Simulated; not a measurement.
# Ca2O10BiAl3, PBE: a self-consistent calculation at fixed positions

Program: an electronic-structure code (development build), plane waves with its own PAW datasets. The cell is a known structure type with other elements put in, at an estimated volume. It was generated, and needn't be a real material.

## Input

Lengths are in Å, energies in eV and positions fractional. Keys for the starting density, mixing and convergence are left out.

```yaml
crystal:
  lattice:
    - [3.792224, 0.0, 0.0]
    - [0.0, 3.792224, 0.0]
    - [0.0, 0.0, 14.790194]
  atoms:
    - { symbol: Ca, position: [0.5, 0.5, 0.146] }
    - { symbol: Ca, position: [0.5, 0.5, 0.854] }
    - { symbol: O, position: [0.0, 0.0, 0.404] }
    - { symbol: O, position: [0.0, 0.0, 0.596] }
    - { symbol: O, position: [0.0, 0.5, 0.264] }
    - { symbol: O, position: [0.5, 0.0, 0.264] }
    - { symbol: O, position: [0.0, 0.5, 0.736] }
    - { symbol: O, position: [0.5, 0.0, 0.736] }
    - { symbol: O, position: [0.0, 0.5, 0.0] }
    - { symbol: O, position: [0.5, 0.0, 0.0] }
    - { symbol: O, position: [0.0, 0.0, 0.122] }
    - { symbol: O, position: [0.0, 0.0, 0.878] }
    - { symbol: Bi, position: [0.5, 0.5, 0.5] }
    - { symbol: Al, position: [0.0, 0.0, 0.0] }
    - { symbol: Al, position: [0.0, 0.0, 0.2835] }
    - { symbol: Al, position: [0.0, 0.0, 0.7165] }
kpoints:
  mp_grid: { grid: [5, 5, 2], shift: [0.5, 0.5, 0.0] }
magnetization:
  spin_polarized: false
scf:
  occupations: { method: gaussian, width: 0.0302 }
  lower_state_search: "off"
hamiltonian:
  pseudopotentials: { kind: paw }
  xc: pbe
basis:
  ecutwfc: 420
```

## Result

- Free energy: -23322.2008 eV per cell, -1457.6376 eV per atom (its zero depends on the PAW datasets)
- Energy extrapolated to zero smearing: -23322.1990 eV per cell
- Valence electrons: 104
- k-points at the start of the run: 12
- Spin: not polarised

Electrons near each atom are the smooth valence density's integral over a sphere (radii in Å: Ca 1.40, O 0.95, Bi 1.40, Al 1.40). The spheres may overlap, only waves up to 11 Å⁻¹ are summed, and the values aren't ionic charges.

| Atom | Electrons |
|---|---|
| Ca 1 | 8.36 |
| Ca 2 | 8.36 |
| O 3 | 5.51 |
| O 4 | 5.51 |
| O 5 | 5.62 |
| O 6 | 5.62 |
| O 7 | 5.62 |
| O 8 | 5.62 |
| O 9 | 5.61 |
| O 10 | 5.61 |
| O 11 | 5.60 |
| O 12 | 5.60 |
| Bi 13 | 12.25 |
| Al 14 | 4.39 |
| Al 15 | 3.59 |
| Al 16 | 3.59 |

Long-wave Fourier components of the smooth valence density, as its integral over the cell times exp(-iG·r), in electrons:

| h k l | d, Å | Re | Im |
|---|---|---|---|
| 0 0 1 | 14.790 | 7.49 | 0.00 |
| 0 0 2 | 7.395 | -0.10 | 0.00 |
| 0 0 3 | 4.930 | -9.97 | 0.00 |
| 0 1 0 | 3.792 | 0.43 | 0.00 |
| 1 0 0 | 3.792 | 0.43 | 0.00 |
| 0 0 4 | 3.697 | 11.4 | 0.00 |
| 0 1 1 | 3.673 | 0.81 | 0.00 |
| 0 1 -1 | 3.673 | 0.81 | 0.00 |
| 1 0 1 | 3.673 | 0.81 | 0.00 |
| 1 0 -1 | 3.673 | 0.81 | 0.00 |
| 0 1 2 | 3.374 | -2.06 | 0.00 |
| 0 1 -2 | 3.374 | -2.06 | 0.00 |
| 1 0 2 | 3.374 | -2.06 | 0.00 |
| 1 0 -2 | 3.374 | -2.06 | 0.00 |

This state isn't known to be the ground state.
